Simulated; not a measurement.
# Ni6C2Te6, PBE: a self-consistent calculation at fixed positions

Program: an electronic-structure code (development build), plane waves with its own PAW datasets. The cell is a known structure type with other elements put in, then strained and with its atoms displaced. It was generated, and needn't be a real material.

## Input

Lengths are in Å, energies in eV and positions fractional. Keys for the starting density, mixing and convergence are left out.

```yaml
crystal:
  lattice:
    - [9.004421, 0.033203, -0.264353]
    - [-4.473456, 7.82014, 0.170759]
    - [-0.119397, 0.020122, 3.919657]
  atoms:
    - { symbol: Ni, position: [0.170246, 0.157034, 0.251522] }
    - { symbol: Ni, position: [0.021322, 0.168363, 0.746925] }
    - { symbol: Ni, position: [0.854756, 0.021317, 0.249724] }
    - { symbol: Ni, position: [0.825344, 0.850711, 0.728801] }
    - { symbol: Ni, position: [0.978959, 0.834038, 0.235178] }
    - { symbol: Ni, position: [0.145809, 0.978909, 0.75874] }
    - { symbol: C, position: [0.668163, 0.330271, 0.245753] }
    - { symbol: C, position: [0.335775, 0.664922, 0.757991] }
    - { symbol: Te, position: [0.043182, 0.353264, 0.253376] }
    - { symbol: Te, position: [0.689631, 0.046689, 0.747379] }
    - { symbol: Te, position: [0.642026, 0.691422, 0.258662] }
    - { symbol: Te, position: [0.948953, 0.647183, 0.760024] }
    - { symbol: Te, position: [0.311427, 0.954898, 0.253484] }
    - { symbol: Te, position: [0.358233, 0.313095, 0.749543] }
kpoints:
  mp_grid: { grid: [3, 3, 5], shift: [0.5, 0.5, 0.5] }
magnetization:
  spin_polarized: false
scf:
  occupations: { method: fermi_dirac }
  lower_state_search: "off"
hamiltonian:
  pseudopotentials: { kind: paw }
  xc: pbe
basis:
  ecutwfc: 420
```

## Result

- Free energy: -77408.2795 eV per cell, -5529.1628 eV per atom (its zero depends on the PAW datasets)
- Energy extrapolated to zero smearing: -77408.0747 eV per cell
- Valence electrons: 212
- k-points at the start of the run: 23
- Spin: not polarised

Electrons near each atom are the smooth valence density's integral over a sphere (radii in Å: Ni 1.38, C 1.06, Te 1.40). The spheres may overlap, only waves up to 11 Å⁻¹ are summed, and the values aren't ionic charges.

| Atom | Electrons |
|---|---|
| Ni 1 | 18.17 |
| Ni 2 | 18.17 |
| Ni 3 | 18.18 |
| Ni 4 | 18.23 |
| Ni 5 | 18.15 |
| Ni 6 | 18.12 |
| C 7 | 2.95 |
| C 8 | 2.95 |
| Te 9 | 14.11 |
| Te 10 | 14.09 |
| Te 11 | 14.10 |
| Te 12 | 14.11 |
| Te 13 | 14.07 |
| Te 14 | 14.08 |

Long-wave Fourier components of the smooth valence density, as its integral over the cell times exp(-iG·r), in electrons:

| h k l | d, Å | Re | Im |
|---|---|---|---|
| 0 1 0 | 7.836 | 66.5 | -0.64 |
| 1 0 0 | 7.826 | 66.0 | 0.93 |
| 1 -1 0 | 7.773 | 68.0 | 1.60 |
| 1 1 0 | 4.533 | -7.94 | -0.25 |
| 1 -2 0 | 4.502 | -8.32 | 0.32 |
| 2 -1 0 | 4.496 | -5.87 | 0.21 |
| 0 2 0 | 3.918 | -3.01 | 0.91 |
| 0 0 1 | 3.914 | -0.58 | -0.10 |
| 2 0 0 | 3.913 | -0.67 | 0.62 |
| 2 -2 0 | 3.887 | -0.20 | 1.92 |
| 1 -1 -1 | 3.579 | -5.20 | -3.51 |
| 1 0 -1 | 3.568 | 5.09 | -1.58 |
| 0 1 1 | 3.516 | 1.45 | 0.30 |
| 0 1 -1 | 3.487 | -2.24 | 0.33 |

This state isn't known to be the ground state.
